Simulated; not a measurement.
# Ho4InGa4Ni2, PBE: a self-consistent calculation at fixed positions

Program: an electronic-structure code (development build), plane waves with its own PAW datasets. The cell is a known structure type with other elements put in, then strained and with its atoms displaced. It was generated, and needn't be a real material.

## Input

Lengths are in Å, energies in eV and positions fractional. Keys for the starting density, mixing and convergence are left out.

```yaml
crystal:
  lattice:
    - [-0.03011, 4.43494, 0.050796]
    - [7.720051, -2.272442, 0.088956]
    - [2.137399, -0.095924, -6.795314]
  atoms:
    - { symbol: Ho, position: [0.383636, 0.812867, 0.39416] }
    - { symbol: Ho, position: [0.573952, 0.161221, 0.619186] }
    - { symbol: Ho, position: [0.3605, 0.713612, 0.94612] }
    - { symbol: Ho, position: [0.625115, 0.296481, 0.064704] }
    - { symbol: In, position: [0.010739, 0.981299, 0.015991] }
    - { symbol: Ga, position: [0.219483, 0.406802, 0.699123] }
    - { symbol: Ga, position: [0.810411, 0.578553, 0.274625] }
    - { symbol: Ga, position: [0.001125, 0.141482, 0.327599] }
    - { symbol: Ga, position: [0.930635, 0.855801, 0.674671] }
    - { symbol: Ni, position: [0.245229, 0.452742, 0.336911] }
    - { symbol: Ni, position: [0.760089, 0.526821, 0.698471] }
kpoints:
  mp_grid: { grid: [4, 3, 3], shift: [0.5, 0.5, 0.5] }
magnetization:
  spin_polarized: false
scf:
  occupations: { method: fermi_dirac }
  lower_state_search: "off"
hamiltonian:
  pseudopotentials: { kind: paw }
  xc: pbe
basis:
  ecutwfc: 420
```

## Result

- Free energy: -77682.8545 eV per cell, -7062.0777 eV per atom (its zero depends on the PAW datasets)
- Energy extrapolated to zero smearing: -77681.4516 eV per cell
- Valence electrons: 185
- k-points at the start of the run: 18
- Spin: not polarised

Electrons near each atom are the smooth valence density's integral over a sphere (radii in Å: Ho 1.40, In 1.40, Ga 1.40, Ni 1.38). The spheres may overlap, only waves up to 11 Å⁻¹ are summed, and the values aren't ionic charges.

| Atom | Electrons |
|---|---|
| Ho 1 | 18.94 |
| Ho 2 | 18.95 |
| Ho 3 | 18.96 |
| Ho 4 | 18.99 |
| In 5 | 11.53 |
| Ga 6 | 12.15 |
| Ga 7 | 12.11 |
| Ga 8 | 12.14 |
| Ga 9 | 12.12 |
| Ni 10 | 17.67 |
| Ni 11 | 17.63 |

Long-wave Fourier components of the smooth valence density, as its integral over the cell times exp(-iG·r), in electrons:

| h k l | d, Å | Re | Im |
|---|---|---|---|
| 0 1 0 | 7.384 | -19.6 | 0.15 |
| 0 0 1 | 6.825 | -13.0 | 0.06 |
| 0 1 1 | 5.926 | -2.23 | 3.71 |
| 0 1 -1 | 4.422 | 4.28 | 2.12 |
| 1 -1 0 | 4.254 | -9.78 | -2.47 |
| 1 0 0 | 4.239 | -11.6 | -1.41 |
| 1 -1 -1 | 3.793 | -15.8 | -9.26 |
| 0 2 1 | 3.723 | -14.6 | 3.14 |
| 1 0 1 | 3.701 | -16.8 | -0.24 |
| 0 2 0 | 3.692 | -4.13 | 5.11 |
| 1 0 -1 | 3.509 | 12.6 | 8.14 |
| 0 1 2 | 3.502 | -1.53 | 0.28 |
| 1 -1 1 | 3.451 | 20.6 | -5.76 |
| 0 0 2 | 3.412 | -12.1 | -2.12 |

This state isn't known to be the ground state.
